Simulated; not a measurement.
# RuC4H12, r2SCAN: a self-consistent calculation at fixed positions

Program: an electronic-structure code (development build), plane waves with its own PAW datasets. The system is an isolated atom, molecule or cluster in a periodic box.

## Input

Lengths are in Å, energies in eV and positions fractional. Keys for the starting density, mixing and convergence are left out.

```yaml
crystal:
  lattice:
    - [13.90877, 0.0, 0.0]
    - [0.0, 13.844111, 0.0]
    - [0.0, 0.0, 13.714377]
  atoms:
    - { symbol: Ru, position: [0.503156147, 0.485008065, 0.496115273], spin: 2 }
    - { symbol: C, position: [0.358577455, 0.438606247, 0.462764018] }
    - { symbol: H, position: [0.330639441, 0.395665899, 0.52568784] }
    - { symbol: H, position: [0.319258314, 0.487132029, 0.436590588] }
    - { symbol: H, position: [0.359613315, 0.375711116, 0.394206127] }
    - { symbol: C, position: [0.500282534, 0.62705146, 0.470328388] }
    - { symbol: H, position: [0.459159117, 0.679250594, 0.512410784] }
    - { symbol: H, position: [0.576773602, 0.673368777, 0.47715068] }
    - { symbol: H, position: [0.496815349, 0.641770496, 0.382738753] }
    - { symbol: C, position: [0.599551227, 0.409525059, 0.401019917] }
    - { symbol: H, position: [0.598487713, 0.320749406, 0.416624743] }
    - { symbol: H, position: [0.581202226, 0.420185063, 0.323783613] }
    - { symbol: H, position: [0.680741686, 0.443982173, 0.414342818] }
    - { symbol: C, position: [0.533717162, 0.446293622, 0.63720526] }
    - { symbol: H, position: [0.472889752, 0.407464973, 0.675501818] }
    - { symbol: H, position: [0.599196022, 0.414512008, 0.649202251] }
    - { symbol: H, position: [0.554267709, 0.523049802, 0.676216387] }
kpoints:
  mp_grid: { grid: [1, 1, 1], shift: [0.0, 0.0, 0.0] }
magnetization:
  spin_polarized: true
scf:
  occupations: { method: fermi_dirac }
hamiltonian:
  pseudopotentials: { kind: paw }
  xc: r2scan
total_charge: 1
basis:
  ecutwfc: 500
```

## Result

- Free energy: -7079.2882 eV per cell, -416.4287 eV per atom (its zero depends on the PAW datasets)
- Energy extrapolated to zero smearing: -7079.2782 eV per cell
- Valence electrons: 43
- k-points at the start of the run: 1
- Spin: collinear
- Total spin moment of the cell: about 1.0 μB

Electrons near each atom are the smooth valence density's integral over a sphere (radii in Å: Ru 1.40, C 1.06, H 0.66). The spheres may overlap, only waves up to 11 Å⁻¹ are summed, and the values aren't ionic charges. The spin moments are the program's own, from other spheres that don't overlap.

| Atom | Electrons | Spin moment, μB |
|---|---|---|
| Ru 1 | 15.13 | 0.72 |
| C 2 | 4.31 | -0.01 |
| H 3 | 0.83 | 0.00 |
| H 4 | 1.08 | 0.00 |
| H 5 | 0.66 | 0.02 |
| C 6 | 4.19 | -0.01 |
| H 7 | 0.86 | 0.00 |
| H 8 | 0.70 | 0.01 |
| H 9 | 0.71 | 0.01 |
| C 10 | 4.05 | -0.01 |
| H 11 | 0.69 | 0.00 |
| H 12 | 0.85 | 0.00 |
| H 13 | 0.70 | 0.01 |
| C 14 | 4.32 | -0.01 |
| H 15 | 0.81 | 0.00 |
| H 16 | 0.95 | 0.00 |
| H 17 | 0.71 | 0.02 |

Long-wave Fourier components of the smooth valence density, as its integral over the cell times exp(-iG·r), in electrons:

| h k l | d, Å | Re | Im |
|---|---|---|---|
| 1 0 0 | 13.909 | -37.2 | 0.69 |
| 0 1 0 | 13.844 | -36.9 | -4.87 |
| 0 0 1 | 13.714 | -37.1 | -2.14 |
| 1 1 0 | 9.812 | 32.3 | 2.60 |
| 1 -1 0 | 9.812 | 31.7 | -3.23 |
| 1 0 1 | 9.765 | 32.1 | 1.25 |
| 1 0 -1 | 9.765 | 32.1 | -0.36 |
| 0 1 1 | 9.743 | 31.6 | 4.31 |
| 0 1 -1 | 9.743 | 32.0 | 2.11 |
| 1 1 1 | 7.980 | -27.6 | -2.62 |
| 1 1 -1 | 7.980 | -27.3 | -1.85 |
| 1 -1 1 | 7.980 | -27.1 | 1.30 |
| 1 -1 -1 | 7.980 | -28.4 | 0.56 |
| 2 0 0 | 6.954 | 24.5 | -3.22 |

This state isn't known to be the ground state.
